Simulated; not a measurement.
# Al3Si2Tb2, r2SCAN: a self-consistent calculation at fixed positions

Program: an electronic-structure code (development build), plane waves with its own PAW datasets. The cell matches entry 1526742 of the Crystallography Open Database, at 0.990 times its volume per atom.

## Input

Lengths are in Å, energies in eV and positions fractional. Keys for the starting density, mixing and convergence are left out.

```yaml
crystal:
  lattice:
    - [5.08213379, 2.01600777, 0.0]
    - [5.08213379, -2.01600777, 0.0]
    - [1.27037895, 0.0, -6.46921691]
  atoms:
    - { symbol: Al, position: [0.0, 0.0, 0.0] }
    - { symbol: Al, position: [0.306, 0.306, 0.8662] }
    - { symbol: Al, position: [0.694, 0.694, 0.1338] }
    - { symbol: Si, position: [0.0931, 0.0931, 0.3596] }
    - { symbol: Si, position: [0.9069, 0.9069, 0.6404] }
    - { symbol: Tb, position: [0.61976, 0.61976, 0.67775] }
    - { symbol: Tb, position: [0.38024, 0.38024, 0.32225] }
kpoints:
  mp_grid: { grid: [5, 5, 3], shift: [0.0, 0.0, 0.0] }
magnetization:
  spin_polarized: false
scf:
  occupations: { method: fermi_dirac }
  lower_state_search: standard
hamiltonian:
  pseudopotentials: { kind: paw }
  xc: r2scan
basis:
  ecutwfc: 500
```

## Result

- Free energy: -22805.7431 eV per cell, -3257.9633 eV per atom (its zero depends on the PAW datasets)
- Energy extrapolated to zero smearing: -22805.6362 eV per cell
- Valence electrons: 55
- k-points at the start of the run: 24
- Spin: not polarised

Electrons near each atom are the smooth valence density's integral over a sphere (radii in Å: Al 1.40, Si 1.40, Tb 1.40). The spheres may overlap, only waves up to 11 Å⁻¹ are summed, and the values aren't ionic charges.

| Atom | Electrons |
|---|---|
| Al 1 | 2.06 |
| Al 2 | 2.10 |
| Al 3 | 2.10 |
| Si 4 | 3.56 |
| Si 5 | 3.56 |
| Tb 6 | 16.92 |
| Tb 7 | 16.92 |

Long-wave Fourier components of the smooth valence density, as its integral over the cell times exp(-iG·r), in electrons:

| h k l | d, Å | Re | Im |
|---|---|---|---|
| 0 0 1 | 6.469 | -13.6 | 0.00 |
| 1 1 0 | 4.987 | 3.15 | 0.00 |
| 1 1 1 | 4.379 | 19.7 | 0.00 |
| 0 1 0 | 3.738 | -16.3 | 0.00 |
| 1 0 0 | 3.738 | -16.3 | 0.00 |
| 1 1 -1 | 3.626 | -22.0 | 0.00 |
| 0 1 1 | 3.343 | -8.71 | 0.00 |
| 1 0 1 | 3.343 | -8.71 | 0.00 |
| 0 0 2 | 3.235 | -15.1 | 0.00 |
| 0 1 -1 | 3.140 | 21.5 | 0.00 |
| 1 0 -1 | 3.140 | 21.5 | 0.00 |
| 1 1 2 | 2.989 | -17.3 | 0.00 |
| 1 2 0 | 2.565 | 12.9 | 0.00 |
| 2 1 0 | 2.565 | 12.9 | 0.00 |

This state isn't known to be the ground state.
